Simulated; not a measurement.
# Ru8Pr7TmSi8, a composed functional: a self-consistent calculation at fixed positions

Program: an electronic-structure code (development build), plane waves with its own PAW datasets. The cell is a crystal's, with a point defect. It was generated, and needn't be a real material.

## Input

Lengths are in Å, energies in eV and positions fractional. Keys for the starting density, mixing and convergence are left out.

```yaml
crystal:
  lattice:
    - [8.476402, -0.003241, 0.031977]
    - [-0.003241, 8.456049, -0.046898]
    - [0.026241, -0.038485, 6.866425]
  atoms:
    - { symbol: Ru, position: [0.38164, 0.125454, 0.001895] }
    - { symbol: Ru, position: [0.372937, 0.619252, 0.998889] }
    - { symbol: Ru, position: [0.868393, 0.120053, 0.010642] }
    - { symbol: Ru, position: [0.882408, 0.622107, 0.005037] }
    - { symbol: Ru, position: [0.119414, 0.369231, 0.997855] }
    - { symbol: Ru, position: [0.129, 0.873943, 0.000891] }
    - { symbol: Ru, position: [0.624777, 0.38028, 0.999283] }
    - { symbol: Ru, position: [0.623264, 0.872422, 0.994671] }
    - { symbol: Pr, position: [0.129416, 0.124653, 0.674547] }
    - { symbol: Pr, position: [0.124909, 0.619775, 0.682453] }
    - { symbol: Pr, position: [0.620118, 0.120317, 0.670283] }
    - { symbol: Pr, position: [0.626173, 0.623819, 0.680442] }
    - { symbol: Pr, position: [0.370452, 0.375301, 0.325474] }
    - { symbol: Pr, position: [0.37818, 0.873832, 0.32239] }
    - { symbol: Pr, position: [0.867579, 0.375314, 0.319814] }
    - { symbol: Tm, position: [0.872626, 0.871976, 0.325531] }
    - { symbol: Si, position: [0.11955, 0.127898, 0.178419] }
    - { symbol: Si, position: [0.12842, 0.624163, 0.17462] }
    - { symbol: Si, position: [0.620854, 0.133095, 0.158072] }
    - { symbol: Si, position: [0.616649, 0.631704, 0.159391] }
    - { symbol: Si, position: [0.382682, 0.375879, 0.825453] }
    - { symbol: Si, position: [0.378081, 0.8836, 0.822115] }
    - { symbol: Si, position: [0.873453, 0.380013, 0.833513] }
    - { symbol: Si, position: [0.880869, 0.871012, 0.833269] }
kpoints:
  mp_grid: { grid: [2, 2, 3], shift: [0.5, 0.0, 0.0] }
magnetization:
  spin_polarized: false
scf:
  occupations: { method: fermi_dirac }
  lower_state_search: "off"
hamiltonian:
  pseudopotentials: { kind: paw }
  xc: { exchange: slater, correlation: lda }
basis:
  ecutwfc: 420
```

## Result

- Free energy: -110896.2868 eV per cell, -4620.6786 eV per atom (its zero depends on the PAW datasets)
- Energy extrapolated to zero smearing: -110894.5459 eV per cell
- Valence electrons: 274
- k-points at the start of the run: 6
- Spin: not polarised

Electrons near each atom are the smooth valence density's integral over a sphere (radii in Å: Ru 1.40, Pr 1.40, Tm 1.40, Si 1.40). The spheres may overlap, only waves up to 11 Å⁻¹ are summed, and the values aren't ionic charges.

| Atom | Electrons |
|---|---|
| Ru 1 | 15.48 |
| Ru 2 | 15.48 |
| Ru 3 | 15.43 |
| Ru 4 | 15.48 |
| Ru 5 | 15.42 |
| Ru 6 | 15.41 |
| Ru 7 | 15.53 |
| Ru 8 | 15.47 |
| Pr 9 | 10.45 |
| Pr 10 | 10.47 |
| Pr 11 | 10.46 |
| Pr 12 | 10.48 |
| Pr 13 | 10.47 |
| Pr 14 | 10.47 |
| Pr 15 | 10.48 |
| Tm 16 | 20.86 |
| Si 17 | 3.69 |
| Si 18 | 3.78 |
| Si 19 | 3.96 |
| Si 20 | 3.88 |
| Si 21 | 3.77 |
| Si 22 | 3.76 |
| Si 23 | 3.83 |
| Si 24 | 3.74 |

Long-wave Fourier components of the smooth valence density, as the integral over the cell of the density times exp(-iG·r), in electrons:

| h k l | d, Å | Re | Im |
|---|---|---|---|
| 1 0 0 | 8.476 | 5.65 | 7.43 |
| 0 1 0 | 8.456 | 6.13 | 7.35 |
| 0 0 1 | 6.866 | 85.1 | -9.73 |
| 1 -1 0 | 5.988 | 9.08 | -0.33 |
| 1 1 0 | 5.984 | -1.76 | 10.9 |
| 0 1 -1 | 5.359 | -10.2 | 3.97 |
| 1 0 1 | 5.355 | 4.53 | -10.5 |
| 1 0 -1 | 5.316 | -10.9 | 4.96 |
| 0 1 1 | 5.301 | 1.23 | -9.83 |
| 1 -1 1 | 4.543 | -5.83 | -8.93 |
| 1 1 -1 | 4.517 | -8.32 | -3.12 |
| 1 1 1 | 4.506 | 9.92 | -5.98 |
| 1 -1 -1 | 4.484 | -6.43 | 8.89 |
| 2 0 0 | 4.238 | 0.73 | 10.2 |

This state isn't known to be the ground state. Spin polarisation was switched off, and a magnetic state may lie much lower.
